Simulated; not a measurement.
# Rh4C8Ce4, PBE: a self-consistent calculation at fixed positions

Program: an electronic-structure code (development build), plane waves with its own PAW datasets. The cell is strained, with displaced atoms. It was generated, and needn't be a real material.

## Input

Lengths are in Å, energies in eV and positions fractional. Keys for the starting density, mixing and convergence are left out.

```yaml
crystal:
  lattice:
    - [3.945867, 0.007668, 0.007292]
    - [0.007668, 3.956644, -0.000833]
    - [0.028354, -0.003239, 15.315349]
  atoms:
    - { symbol: Rh, position: [0.168024, 0.141685, 0.601436] }
    - { symbol: Rh, position: [0.855061, 0.141374, 0.353324] }
    - { symbol: Rh, position: [0.866127, 0.841917, 0.0909] }
    - { symbol: Rh, position: [0.151367, 0.855536, 0.841975] }
    - { symbol: C, position: [0.161991, 0.177708, 0.459107] }
    - { symbol: C, position: [0.843713, 0.142712, 0.205161] }
    - { symbol: C, position: [0.836695, 0.825897, 0.965411] }
    - { symbol: C, position: [0.170545, 0.828419, 0.712522] }
    - { symbol: C, position: [0.129228, 0.667971, 0.634989] }
    - { symbol: C, position: [0.328591, 0.150701, 0.382497] }
    - { symbol: C, position: [0.839824, 0.34011, 0.140494] }
    - { symbol: C, position: [0.653472, 0.854404, 0.88836] }
    - { symbol: Ce, position: [0.321449, 0.369698, 0.998987] }
    - { symbol: Ce, position: [0.656076, 0.335093, 0.746871] }
    - { symbol: Ce, position: [0.658451, 0.642599, 0.491806] }
    - { symbol: Ce, position: [0.355135, 0.668758, 0.253032] }
kpoints:
  mp_grid: { grid: [5, 5, 2], shift: [0.0, 0.5, 0.0] }
magnetization:
  spin_polarized: false
scf:
  occupations: { method: fermi_dirac }
  lower_state_search: "off"
hamiltonian:
  pseudopotentials: { kind: paw }
  xc: pbe
basis:
  ecutwfc: 420
```

## Result

- Free energy: -53924.8001 eV per cell, -3370.3000 eV per atom (its zero depends on the PAW datasets)
- Energy extrapolated to zero smearing: -53924.3409 eV per cell
- Valence electrons: 148
- k-points at the start of the run: 26
- Spin: not polarised

Electrons near each atom are the smooth valence density's integral over a sphere (radii in Å: Rh 1.40, C 1.06, Ce 1.40). The spheres may overlap, only waves up to 11 Å⁻¹ are summed, and the values aren't ionic charges.

| Atom | Electrons |
|---|---|
| Rh 1 | 16.70 |
| Rh 2 | 16.82 |
| Rh 3 | 16.80 |
| Rh 4 | 16.69 |
| C 5 | 4.26 |
| C 6 | 4.37 |
| C 7 | 4.23 |
| C 8 | 4.30 |
| C 9 | 4.28 |
| C 10 | 4.37 |
| C 11 | 4.39 |
| C 12 | 4.14 |
| Ce 13 | 9.32 |
| Ce 14 | 9.31 |
| Ce 15 | 9.31 |
| Ce 16 | 9.30 |

Long-wave Fourier components of the smooth valence density, as its integral over the cell times exp(-iG·r), in electrons:

| h k l | d, Å | Re | Im |
|---|---|---|---|
| 0 0 1 | 15.315 | -0.58 | 0.78 |
| 0 0 2 | 7.658 | 0.47 | 1.11 |
| 0 0 3 | 5.105 | 3.08 | -4.90 |
| 0 1 0 | 3.957 | 22.2 | 1.62 |
| 1 0 0 | 3.946 | 22.7 | -2.03 |
| 0 1 -1 | 3.831 | 4.59 | 21.9 |
| 0 1 1 | 3.830 | -6.83 | 23.6 |
| 0 0 4 | 3.829 | -17.4 | -18.5 |
| 1 0 1 | 3.825 | 23.9 | 6.05 |
| 1 0 -1 | 3.818 | -20.3 | 6.92 |
| 0 1 -2 | 3.516 | -1.52 | -5.67 |
| 0 1 2 | 3.514 | -1.38 | 6.47 |
| 1 0 2 | 3.513 | -0.78 | -4.36 |
| 1 0 -2 | 3.502 | 1.95 | 7.72 |

This state isn't known to be the ground state.
